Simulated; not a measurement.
# NiGeFe2, PBE with spin-orbit coupling: a self-consistent calculation at fixed positions

Program: an electronic-structure code (development build), plane waves with its own PAW datasets. The cell is a known structure type with other elements put in, then strained and with its atoms displaced. It was generated, and needn't be a real material.

## Input

Lengths are in Å, energies in eV and positions fractional. Keys for the starting density, mixing and convergence are left out.

```yaml
crystal:
  lattice:
    - [0.093658, 2.63211, 2.887135]
    - [2.86574, 0.001694, 2.979099]
    - [2.855334, 2.713668, 0.0121]
  atoms:
    - { symbol: Ni, position: [0.502193, 0.505334, 0.478662] }
    - { symbol: Ge, position: [0.998462, 0.991066, 0.998345] }
    - { symbol: Fe, position: [0.222423, 0.292267, 0.227442] }
    - { symbol: Fe, position: [0.728198, 0.769888, 0.796608] }
kpoints:
  mp_grid: { grid: [6, 6, 6], shift: [0.5, 0.0, 0.0] }
magnetization:
  noncollinear: true
  spin_orbit: true
scf:
  occupations: { method: gaussian, width: 0.1008 }
hamiltonian:
  pseudopotentials: { kind: paw_fr }
  xc: pbe
basis:
  ecutwfc: 420
```

## Result

- Free energy: -19095.7304 eV per cell, -4773.9326 eV per atom (its zero depends on the PAW datasets)
- Energy extrapolated to zero smearing: -19095.7125 eV per cell
- Valence electrons: 64
- k-points at the start of the run: 108
- Spin: spinor wavefunctions, with every site's spin moment under 0.01 μB

Electrons near each atom are the smooth valence density's integral over a sphere (radii in Å: Ni 1.38, Ge 1.40, Fe 1.40). The spheres may overlap, only waves up to 11 Å⁻¹ are summed, and the values aren't ionic charges.

| Atom | Electrons |
|---|---|
| Ni 1 | 18.18 |
| Ge 2 | 13.64 |
| Fe 3 | 16.29 |
| Fe 4 | 16.33 |

Long-wave Fourier components of the smooth valence density, as the integral over the cell of the density times exp(-iG·r), in electrons:

| h k l | d, Å | Re | Im |
|---|---|---|---|
| 1 1 1 | 3.271 | -7.96 | 0.02 |
| 0 1 0 | 3.264 | -5.69 | 1.39 |
| 0 0 1 | 3.258 | 1.32 | -2.17 |
| 1 0 0 | 3.129 | -3.57 | 0.34 |
| 1 1 0 | 2.925 | 0.35 | 0.91 |
| 0 1 1 | 2.811 | 1.37 | 7.86 |
| 1 0 1 | 2.670 | 1.07 | 0.07 |
| 1 2 1 | 2.065 | 34.5 | -3.70 |
| 0 1 -1 | 2.002 | 33.6 | -3.32 |
| 1 0 -1 | 1.990 | 33.5 | 2.19 |
| 1 1 2 | 1.967 | 32.2 | -0.02 |
| 2 1 1 | 1.944 | 33.1 | 1.99 |
| 1 -1 0 | 1.907 | 31.9 | 5.32 |
| 1 2 0 | 1.769 | -1.06 | 1.13 |

A later search on this cell and these settings reached a state 62 meV per atom lower, so the state above isn't the ground state.
